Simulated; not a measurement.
# Pr3InN, r2SCAN +U: a self-consistent calculation at fixed positions

Program: an electronic-structure code (development build), plane waves with its own PAW datasets. The cell matches entry 1533890 of the Crystallography Open Database, at 0.966 times its volume per atom.

## Input

Lengths are in Å, energies in eV and positions fractional. Keys for the starting density, mixing and convergence are left out.

```yaml
crystal:
  lattice:
    - [4.95259604, 0.0, 0.0]
    - [0.0, 4.95259604, 0.0]
    - [0.0, 0.0, 4.95259604]
  atoms:
    - { symbol: Pr, position: [0.5, 0.5, 0.0], spin: 2.0 }
    - { symbol: Pr, position: [0.0, 0.5, 0.5], spin: 2.0 }
    - { symbol: Pr, position: [0.5, 0.0, 0.5], spin: 2.0 }
    - { symbol: In, position: [0.0, 0.0, 0.0] }
    - { symbol: "N", position: [0.5, 0.5, 0.5] }
kpoints:
  mp_grid: { grid: [4, 4, 4], shift: [0.0, 0.0, 0.0] }
magnetization:
  spin_polarized: true
scf:
  occupations: { method: methfessel_paxton, width: 0.0583 }
hamiltonian:
  pseudopotentials: { kind: paw }
  xc: r2scan
  hubbard:
    projectors: all-electron-ortho-atomic
    sites: [{ species: Pr, l: f, u_eff: 4.62 }]
basis:
  ecutwfc: 500
```

## Result

- Free energy: -26846.6600 eV per cell, -5369.3320 eV per atom (its zero depends on the PAW datasets)
- Energy extrapolated to zero smearing: -26846.6599 eV per cell
- Valence electrons: 57
- k-points at the start of the run: 36 (the crystal's symmetry wasn't imposed)
- Spin: collinear
- Total spin moment of the cell: about 6.5 μB

Electrons near each atom are the smooth valence density's integral over a sphere (radii in Å: Pr 1.40, In 1.40, N 1.02). The spheres may overlap, only waves up to 11 Å⁻¹ are summed, and the values aren't ionic charges. The spin moments are the program's own, from other spheres that don't overlap.

| Atom | Electrons | Spin moment, μB |
|---|---|---|
| Pr 1 | 10.47 | 1.98 |
| Pr 2 | 10.47 | 1.98 |
| Pr 3 | 10.47 | 1.98 |
| In 4 | 11.56 | -0.07 |
| N 5 | 4.92 | -0.09 |

Long-wave Fourier components of the smooth valence density, as its integral over the cell times exp(-iG·r), in electrons:

| h k l | d, Å | Re | Im |
|---|---|---|---|
| 0 0 1 | 4.953 | -3.09 | 0.00 |
| 0 1 0 | 4.953 | -3.09 | 0.00 |
| 1 0 0 | 4.953 | -3.09 | 0.00 |
| 0 1 1 | 3.502 | 5.77 | 0.00 |
| 0 1 -1 | 3.502 | 5.77 | 0.00 |
| 1 0 1 | 3.502 | 5.77 | 0.00 |
| 1 0 -1 | 3.502 | 5.77 | 0.00 |
| 1 1 0 | 3.502 | 5.77 | 0.00 |
| 1 -1 0 | 3.502 | 5.77 | 0.00 |
| 1 1 1 | 2.859 | 19.3 | 0.00 |
| 1 1 -1 | 2.859 | 19.3 | 0.00 |
| 1 -1 1 | 2.859 | 19.3 | 0.00 |
| 1 -1 -1 | 2.859 | 19.3 | 0.00 |
| 0 0 2 | 2.476 | 21.3 | 0.00 |

This state isn't known to be the ground state. An open f shell has many self-consistent states, and a run often ends in a higher one.
